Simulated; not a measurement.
# Ru2Ge2Gd, PBE +U with spin-orbit coupling: a self-consistent calculation at fixed positions

Program: an electronic-structure code (development build), plane waves with its own PAW datasets. The cell is a known structure type with other elements put in, at an estimated volume. It was generated, and needn't be a real material.

## Input

Lengths are in Å, energies in eV and positions fractional. Keys for the starting density, mixing and convergence are left out.

```yaml
crystal:
  lattice:
    - [0.0, 4.199577, 0.0]
    - [4.199577, 0.0, 0.0]
    - [2.099788, 2.099788, -4.883091]
  atoms:
    - { symbol: Ru, position: [0.75, 0.25, 0.5] }
    - { symbol: Ru, position: [0.25, 0.75, 0.5] }
    - { symbol: Ge, position: [0.38, 0.38, 0.24] }
    - { symbol: Ge, position: [0.62, 0.62, 0.76] }
    - { symbol: Gd, position: [0.0, 0.0, 0.0] }
kpoints:
  mp_grid: { grid: [5, 5, 4], shift: [0.0, 0.0, 0.0] }
magnetization:
  noncollinear: true
  spin_orbit: true
scf:
  occupations: { method: fermi_dirac, width: 0.0298 }
hamiltonian:
  pseudopotentials: { kind: paw_fr }
  xc: pbe
  hubbard:
    projectors: all-electron-ortho-atomic
    sites: [{ species: Ru, l: d, u_eff: 5.32 }]
basis:
  ecutwfc: 420
```

## Result

- Free energy: -29680.2119 eV per cell, -5936.0424 eV per atom (its zero depends on the PAW datasets)
- Energy extrapolated to zero smearing: -29680.1783 eV per cell
- Valence electrons: 78
- k-points at the start of the run: 33
- Spin: spinor wavefunctions, with every site's spin moment under 0.01 μB

Electrons near each atom are the smooth valence density's integral over a sphere (radii in Å: Ru 1.40, Ge 1.40, Gd 1.40). The spheres may overlap, only waves up to 11 Å⁻¹ are summed, and the values aren't ionic charges.

| Atom | Electrons |
|---|---|
| Ru 1 | 15.52 |
| Ru 2 | 15.52 |
| Ge 3 | 13.49 |
| Ge 4 | 13.49 |
| Gd 5 | 15.81 |

Eigenvalues of the Hubbard occupation matrices (spin and orbital together):

- Ru 1 4d: 0.62 0.62 0.77 0.77 0.78 0.78 0.82 0.82 0.85 0.85
- Ru 2 4d: 0.62 0.62 0.77 0.77 0.78 0.78 0.82 0.82 0.85 0.85

Long-wave Fourier components of the smooth valence density, as its integral over the cell times exp(-iG·r), in electrons:

| h k l | d, Å | Re | Im |
|---|---|---|---|
| 0 0 1 | 4.883 | -10.7 | 0.00 |
| 0 1 0 | 3.858 | -3.37 | 0.00 |
| 0 1 1 | 3.858 | -3.37 | 0.00 |
| 1 0 0 | 3.858 | -3.37 | 0.00 |
| 1 0 1 | 3.858 | -3.37 | 0.00 |
| 1 1 1 | 2.970 | 10.3 | 0.00 |
| 1 -1 0 | 2.970 | 10.3 | 0.00 |
| 0 1 2 | 2.573 | 20.2 | 0.00 |
| 1 0 2 | 2.573 | 20.2 | 0.00 |
| 0 1 -1 | 2.573 | 20.2 | 0.00 |
| 1 0 -1 | 2.573 | 20.2 | 0.00 |
| 1 1 0 | 2.537 | 26.4 | 0.00 |
| 1 1 2 | 2.537 | 26.4 | 0.00 |
| 1 -1 1 | 2.537 | 26.4 | 0.00 |

A later search on this cell and these settings reached a state 1257 meV per atom lower, so the state above isn't the ground state.
